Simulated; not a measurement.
# Si2Au2Pr2, PBE +U: a self-consistent calculation at fixed positions

Program: an electronic-structure code (development build), plane waves with its own PAW datasets. The cell is a known structure type with other elements put in, at an estimated volume. It was generated, and needn't be a real material.

## Input

Lengths are in Å, energies in eV and positions fractional. Keys for the starting density, mixing and convergence are left out.

```yaml
crystal:
  lattice:
    - [-2.27800791, 3.63849229, 3.9229196]
    - [4.55601582, 0.0, 0.0]
    - [2.27800791, 3.63849229, -3.9229196]
  atoms:
    - { symbol: Si, position: [0.656, 0.341, 0.974] }
    - { symbol: Si, position: [0.026, 0.341, 0.344] }
    - { symbol: Au, position: [0.2275, 0.0057, 0.2161] }
    - { symbol: Au, position: [0.7839, 0.0057, 0.7725] }
    - { symbol: Pr, position: [0.6371, 0.6371, 0.3629] }
    - { symbol: Pr, position: [0.2077, 0.7077, 0.7923] }
kpoints:
  mp_grid: { grid: [4, 5, 4], shift: [0.0, 0.5, 0.0] }
magnetization:
  spin_polarized: true
scf:
  occupations: { method: fermi_dirac }
hamiltonian:
  pseudopotentials: { kind: paw }
  xc: pbe
  hubbard:
    projectors: all-electron-ortho-atomic
    sites: [{ species: Pr, l: f, u_eff: 3.89 }]
basis:
  ecutwfc: 420
```

## Result

- Free energy: -41442.7045 eV per cell, -6907.1174 eV per atom (its zero depends on the PAW datasets)
- Energy extrapolated to zero smearing: -41442.6503 eV per cell
- Valence electrons: 72
- k-points at the start of the run: 42 (the crystal's symmetry wasn't imposed)
- Spin: collinear
- Total spin moment of the cell: about 4.5 μB

Electrons near each atom are the smooth valence density's integral over a sphere (radii in Å: Si 1.40, Au 1.40, Pr 1.40). The spheres may overlap, only waves up to 11 Å⁻¹ are summed, and the values aren't ionic charges. The spin moments are the program's own, from other spheres that don't overlap.

| Atom | Electrons | Spin moment, μB |
|---|---|---|
| Si 1 | 3.29 | -0.01 |
| Si 2 | 3.29 | -0.01 |
| Au 3 | 17.94 | 0.00 |
| Au 4 | 17.94 | 0.00 |
| Pr 5 | 10.42 | 2.06 |
| Pr 6 | 10.39 | 2.07 |

Long-wave Fourier components of the smooth valence density, as its integral over the cell times exp(-iG·r), in electrons:

| h k l | d, Å | Re | Im |
|---|---|---|---|
| 1 0 0 | 5.335 | 3.10 | -0.36 |
| 0 0 1 | 5.335 | 3.10 | 0.36 |
| 0 1 0 | 3.940 | 19.4 | 8.92 |
| 1 -1 -1 | 3.940 | 19.4 | 8.92 |
| 1 0 -1 | 3.923 | 19.0 | -9.97 |
| 0 1 1 | 3.862 | 3.48 | 0.00 |
| 1 -1 0 | 3.862 | 3.48 | 0.00 |
| 1 0 1 | 3.639 | -13.5 | 0.00 |
| 1 1 0 | 2.752 | 7.46 | -3.17 |
| 2 -1 -1 | 2.752 | 7.46 | -3.17 |
| 0 1 -1 | 2.752 | 7.46 | -3.17 |
| 1 -1 -2 | 2.752 | 7.46 | -3.17 |
| 1 1 1 | 2.673 | -23.2 | 9.45 |
| 2 -1 0 | 2.673 | -23.2 | 9.45 |

This state isn't known to be the ground state. An open f shell has many self-consistent states, and a run often ends in a higher one.
